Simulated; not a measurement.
# Ag4Cd8Ga4S16, r2SCAN: a self-consistent calculation at fixed positions

Program: an electronic-structure code (development build), plane waves with its own PAW datasets. The cell is a slab in vacuum. It was generated, and needn't be a real material.

## Input

Lengths are in Å, energies in eV and positions fractional. Keys for the starting density, mixing and convergence are left out.

```yaml
crystal:
  lattice:
    - [6.616528, 0.0, 0.0]
    - [-0.036909, -10.788025, 0.0]
    - [0.0, 0.0, 21.736716]
  atoms:
    - { symbol: Ag, position: [0.502503, 0.146966, 0.088796] }
    - { symbol: Ag, position: [0.523346, 0.560587, 0.327749] }
    - { symbol: Ag, position: [0.011458, 0.577197, 0.043319] }
    - { symbol: Ag, position: [0.031902, 0.988103, 0.279934] }
    - { symbol: Cd, position: [0.524333, 0.789836, 0.017394] }
    - { symbol: Cd, position: [0.51154, 0.202121, 0.26943] }
    - { symbol: Cd, position: [0.020563, 0.931276, 0.104194] }
    - { symbol: Cd, position: [0.030723, 0.355506, 0.352928] }
    - { symbol: Cd, position: [0.521065, 0.48796, 0.142087] }
    - { symbol: Cd, position: [0.527614, 0.922284, 0.391004] }
    - { symbol: Cd, position: [0.030322, 0.634252, 0.229471] }
    - { symbol: Cd, position: [0.050828, 0.054984, 0.473286] }
    - { symbol: Ga, position: [0.512082, 0.855179, 0.204902] }
    - { symbol: Ga, position: [0.545937, 0.257644, 0.446777] }
    - { symbol: Ga, position: [0.014797, 0.279713, 0.162767] }
    - { symbol: Ga, position: [0.055149, 0.698767, 0.411078] }
    - { symbol: S, position: [0.405855, 0.926978, 0.109517] }
    - { symbol: S, position: [0.409944, 0.332811, 0.348569] }
    - { symbol: S, position: [0.904025, 0.797913, 0.017293] }
    - { symbol: S, position: [0.903068, 0.211752, 0.271105] }
    - { symbol: S, position: [0.417927, 0.646863, 0.224833] }
    - { symbol: S, position: [0.42277, 0.057234, 0.47304] }
    - { symbol: S, position: [0.904735, 0.492439, 0.151423] }
    - { symbol: S, position: [0.934882, 0.892333, 0.391006] }
    - { symbol: S, position: [0.386095, 0.284515, 0.167859] }
    - { symbol: S, position: [0.376763, 0.695516, 0.413784] }
    - { symbol: S, position: [0.864408, 0.846481, 0.204336] }
    - { symbol: S, position: [0.899098, 0.264738, 0.451319] }
    - { symbol: S, position: [0.408499, 0.561523, 0.036459] }
    - { symbol: S, position: [0.416299, 0.978838, 0.279712] }
    - { symbol: S, position: [0.910745, 0.15105, 0.092773] }
    - { symbol: S, position: [0.929015, 0.563425, 0.342919] }
kpoints:
  mp_grid: { grid: [3, 2, 1], shift: [0.5, 0.5, 0.0] }
magnetization:
  spin_polarized: false
scf:
  occupations: { method: fermi_dirac }
  lower_state_search: "off"
hamiltonian:
  pseudopotentials: { kind: paw }
  xc: r2scan
basis:
  ecutwfc: 500
```

## Result

- Free energy: -126229.5448 eV per cell, -3944.6733 eV per atom (its zero depends on the PAW datasets)
- Energy extrapolated to zero smearing: -126229.4377 eV per cell
- Valence electrons: 384
- k-points at the start of the run: 3
- Spin: not polarised

Electrons near each atom are the smooth valence density's integral over a sphere (radii in Å: Ag 1.40, Cd 1.40, Ga 1.40, S 1.32). The spheres may overlap, only waves up to 11 Å⁻¹ are summed, and the values aren't ionic charges.

| Atom | Electrons |
|---|---|
| Ag 1 | 18.01 |
| Ag 2 | 18.00 |
| Ag 3 | 17.90 |
| Ag 4 | 18.03 |
| Cd 5 | 18.60 |
| Cd 6 | 18.84 |
| Cd 7 | 18.75 |
| Cd 8 | 18.86 |
| Cd 9 | 18.76 |
| Cd 10 | 18.67 |
| Cd 11 | 18.70 |
| Cd 12 | 18.64 |
| Ga 13 | 12.23 |
| Ga 14 | 11.84 |
| Ga 15 | 12.02 |
| Ga 16 | 12.27 |
| S 17 | 5.39 |
| S 18 | 5.42 |
| S 19 | 5.27 |
| S 20 | 5.33 |
| S 21 | 5.37 |
| S 22 | 5.37 |
| S 23 | 5.38 |
| S 24 | 5.30 |
| S 25 | 5.44 |
| S 26 | 5.38 |
| S 27 | 5.40 |
| S 28 | 5.32 |
| S 29 | 5.20 |
| S 30 | 5.46 |
| S 31 | 5.38 |
| S 32 | 5.44 |

Long-wave Fourier components of the smooth valence density, as the integral over the cell of the density times exp(-iG·r), in electrons:

| h k l | d, Å | Re | Im |
|---|---|---|---|
| 0 0 1 | 21.737 | 10.8 | -247 |
| 0 0 2 | 10.868 | -7.43 | -0.74 |
| 0 1 0 | 10.788 | 19.9 | 10.3 |
| 0 1 1 | 9.663 | -22.2 | 31.8 |
| 0 1 -1 | 9.663 | -17.3 | 35.6 |
| 0 1 2 | 7.657 | 23.6 | 15.4 |
| 0 1 -2 | 7.657 | 20.1 | 14.4 |
| 0 0 3 | 7.246 | 13.3 | -75.2 |
| 1 0 0 | 6.617 | -1.44 | -8.24 |
| 1 0 1 | 6.330 | -16.9 | 9.61 |
| 1 0 -1 | 6.330 | -5.84 | 6.11 |
| 0 1 3 | 6.015 | -24.2 | 22.6 |
| 0 1 -3 | 6.015 | -24.2 | 44.2 |
| 1 0 2 | 5.652 | 4.25 | 0.54 |

This state isn't known to be the ground state.
